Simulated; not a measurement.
# F6PdCs2, r2SCAN: a self-consistent calculation at fixed positions

Program: an electronic-structure code (development build), plane waves with its own PAW datasets. The cell matches entry 1541580 of the Crystallography Open Database, at 1.029 times its volume per atom.

## Input

Lengths are in Å, energies in eV and positions fractional. Keys for the starting density, mixing and convergence are left out.

```yaml
crystal:
  lattice:
    - [0.0, 4.543089, 4.543089]
    - [4.543089, 0.0, 4.543089]
    - [4.543089, 4.543089, 0.0]
  atoms:
    - { symbol: F, position: [0.79, 0.21, 0.21] }
    - { symbol: F, position: [0.21, 0.79, 0.21] }
    - { symbol: F, position: [0.21, 0.79, 0.79] }
    - { symbol: F, position: [0.79, 0.21, 0.79] }
    - { symbol: F, position: [0.21, 0.21, 0.79] }
    - { symbol: F, position: [0.79, 0.79, 0.21] }
    - { symbol: Pd, position: [0.0, 0.0, 0.0] }
    - { symbol: Cs, position: [0.25, 0.25, 0.25] }
    - { symbol: Cs, position: [0.75, 0.75, 0.75] }
kpoints:
  mp_grid: { grid: [4, 4, 4], shift: [0.0, 0.0, 0.0] }
magnetization:
  spin_polarized: false
scf:
  occupations: { method: cold, width: 0.0115 }
  lower_state_search: "off"
hamiltonian:
  pseudopotentials: { kind: paw }
  xc: r2scan
basis:
  ecutwfc: 500
```

## Result

- Free energy: -23219.9375 eV per cell, -2579.9931 eV per atom (its zero depends on the PAW datasets)
- Energy extrapolated to zero smearing: -23219.9375 eV per cell
- Valence electrons: 78
- k-points at the start of the run: 8
- Spin: not polarised

Electrons near each atom are the smooth valence density's integral over a sphere (radii in Å: F 0.96, Pd 1.40, Cs 1.40). The spheres may overlap, only waves up to 11 Å⁻¹ are summed, and the values aren't ionic charges.

| Atom | Electrons |
|---|---|
| F 1 | 6.71 |
| F 2 | 6.71 |
| F 3 | 6.71 |
| F 4 | 6.71 |
| F 5 | 6.71 |
| F 6 | 6.71 |
| Pd 7 | 18.21 |
| Cs 8 | 6.68 |
| Cs 9 | 6.68 |

Long-wave Fourier components of the smooth valence density, as its integral over the cell times exp(-iG·r), in electrons:

| h k l | d, Å | Re | Im |
|---|---|---|---|
| 0 0 1 | 5.246 | 24.7 | 0.00 |
| 0 1 0 | 5.246 | 24.7 | 0.00 |
| 1 0 0 | 5.246 | 24.7 | 0.00 |
| 1 1 1 | 5.246 | 24.7 | 0.00 |
| 0 1 1 | 4.543 | 17.9 | 0.00 |
| 1 0 1 | 4.543 | 17.9 | 0.00 |
| 1 1 0 | 4.543 | 17.9 | 0.00 |
| 1 2 1 | 3.212 | 10.1 | 0.00 |
| 2 1 1 | 3.212 | 10.1 | 0.00 |
| 0 1 -1 | 3.212 | 10.1 | 0.00 |
| 1 0 -1 | 3.212 | 10.1 | 0.00 |
| 1 1 2 | 3.212 | 10.1 | 0.00 |
| 1 -1 0 | 3.212 | 10.1 | 0.00 |
| 0 1 2 | 2.740 | 8.53 | 0.00 |

This state isn't known to be the ground state.
